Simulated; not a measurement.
# O2SeGd2, PBE0: a self-consistent calculation at fixed positions

Program: an electronic-structure code (development build), plane waves with its own PAW datasets. The cell is a known structure type with other elements put in, then strained and with its atoms displaced. It was generated, and needn't be a real material.

## Input

Lengths are in Å, energies in eV and positions fractional. Keys for the starting density, mixing and convergence are left out.

```yaml
crystal:
  lattice:
    - [-0.03457, 3.821216, 0.028826]
    - [3.83852, -0.03457, 0.011805]
    - [1.883305, 1.847734, -5.919114]
  atoms:
    - { symbol: O, position: [0.31892, 0.759491, 0.463715] }
    - { symbol: O, position: [0.729344, 0.241221, 0.514094] }
    - { symbol: Se, position: [0.000501, 0.97995, 0.98637] }
    - { symbol: Gd, position: [0.270173, 0.324929, 0.34946], spin: 7.0 }
    - { symbol: Gd, position: [0.65987, 0.681458, 0.651801], spin: 7.0 }
kpoints:
  mp_grid: { grid: [3, 3, 2], shift: [0, 0, 0] }
magnetization:
  spin_polarized: true
scf:
  occupations: { method: fermi_dirac, width: 0.0146 }
  lower_state_search: full
hamiltonian:
  pseudopotentials: { kind: paw }
  xc: pbe0
basis:
  ecutwfc: 420
```

## Result

The hybrid ran on the mesh above. Its free energy and density were then corrected to a 5×5×3 mesh, by adding the change that a PBE run showed between the two meshes.

- Free energy: -25279.8765 eV per cell, -5055.9753 eV per atom (its zero depends on the PAW datasets)
- Valence electrons: 64
- k-points at the start of the run: 10
- Spin: collinear
- Total spin moment of the cell: about 0.0 μB

Electrons near each atom are the smooth valence density's integral over a sphere (radii in Å: O 0.95, Se 1.40, Gd 1.40). The spheres may overlap, only waves up to 11 Å⁻¹ are summed, and the values aren't ionic charges. The spin moments are the program's own, from other spheres that don't overlap.

| Atom | Electrons | Spin moment, μB |
|---|---|---|
| O 1 | 5.98 | 0.00 |
| O 2 | 5.98 | 0.00 |
| Se 3 | 15.03 | -0.01 |
| Gd 4 | 16.22 | -6.71 |
| Gd 5 | 16.19 | 6.69 |

Long-wave Fourier components of the smooth valence density, as its integral over the cell times exp(-iG·r), in electrons:

| h k l | d, Å | Re | Im |
|---|---|---|---|
| 0 0 1 | 5.939 | -14.3 | 0.54 |
| 0 1 0 | 3.659 | 2.32 | 1.76 |
| 1 0 0 | 3.653 | 1.55 | -1.41 |
| 0 1 1 | 3.645 | 1.54 | 2.96 |
| 1 0 1 | 3.621 | 0.15 | -2.00 |
| 0 0 2 | 2.969 | 12.6 | 3.14 |
| 1 0 -1 | 2.771 | 32.2 | 2.41 |
| 0 1 -1 | 2.765 | 27.6 | 0.26 |
| 0 1 2 | 2.747 | 26.8 | 2.16 |
| 1 -1 0 | 2.732 | 20.3 | 4.45 |
| 1 0 2 | 2.728 | 29.2 | 5.73 |
| 1 1 1 | 2.683 | 19.7 | 6.40 |
| 1 -1 -1 | 2.488 | 5.20 | -6.42 |
| 1 -1 1 | 2.476 | 8.98 | -3.04 |

This state isn't known to be the ground state.
